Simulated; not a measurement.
# YSi2Hg2, PBE0: a self-consistent calculation at fixed positions

Program: an electronic-structure code (development build), plane waves with its own PAW datasets. The cell is a known structure type with other elements put in, at an estimated volume. It was generated, and needn't be a real material.

## Input

Lengths are in Å, energies in eV and positions fractional. Keys for the starting density, mixing and convergence are left out.

```yaml
crystal:
  lattice:
    - [0.0, 4.563578, 0.0]
    - [4.563578, 0.0, 0.0]
    - [2.281789, 2.281789, -5.195584]
  atoms:
    - { symbol: "Y", position: [0.0, 0.0, 0.0] }
    - { symbol: Si, position: [0.378, 0.378, 0.244] }
    - { symbol: Si, position: [0.622, 0.622, 0.756] }
    - { symbol: Hg, position: [0.75, 0.25, 0.5] }
    - { symbol: Hg, position: [0.25, 0.75, 0.5] }
kpoints:
  mp_grid: { grid: [3, 3, 2], shift: [0, 0, 0] }
magnetization:
  spin_polarized: false
scf:
  occupations: { method: gaussian, width: 0.0106 }
hamiltonian:
  pseudopotentials: { kind: paw }
  xc: pbe0
basis:
  ecutwfc: 420
```

## Result

The hybrid ran on the mesh above. Its free energy and density were then corrected to a 4×4×4 mesh, by adding the change that a PBE run showed between the two meshes.

- Free energy: -32750.9131 eV per cell, -6550.1826 eV per atom (its zero depends on the PAW datasets)
- Valence electrons: 59
- k-points at the start of the run: 8
- Spin: not polarised

Electrons near each atom are the smooth valence density's integral over a sphere (radii in Å: Y 1.40, Si 1.40, Hg 1.40). The spheres may overlap, only waves up to 11 Å⁻¹ are summed, and the values aren't ionic charges.

| Atom | Electrons |
|---|---|
| Y 1 | 8.61 |
| Si 2 | 3.31 |
| Si 3 | 3.31 |
| Hg 4 | 18.80 |
| Hg 5 | 18.80 |

Long-wave Fourier components of the smooth valence density, as its integral over the cell times exp(-iG·r), in electrons:

| h k l | d, Å | Re | Im |
|---|---|---|---|
| 0 0 1 | 5.196 | -25.5 | 0.00 |
| 0 1 0 | 4.178 | 4.00 | 0.00 |
| 0 1 1 | 4.178 | 3.94 | 0.00 |
| 1 0 0 | 4.178 | 4.00 | 0.00 |
| 1 0 1 | 4.178 | 3.94 | 0.00 |
| 1 1 1 | 3.227 | -18.5 | 0.00 |
| 1 -1 0 | 3.227 | -18.5 | 0.00 |
| 0 1 2 | 2.759 | 5.67 | 0.00 |
| 0 1 -1 | 2.759 | 5.74 | 0.00 |
| 1 0 2 | 2.759 | 5.67 | 0.00 |
| 1 0 -1 | 2.759 | 5.74 | 0.00 |
| 1 1 0 | 2.741 | 27.6 | 0.00 |
| 1 1 2 | 2.741 | 27.7 | 0.00 |
| 1 -1 1 | 2.741 | 27.7 | 0.00 |

This state isn't known to be the ground state.
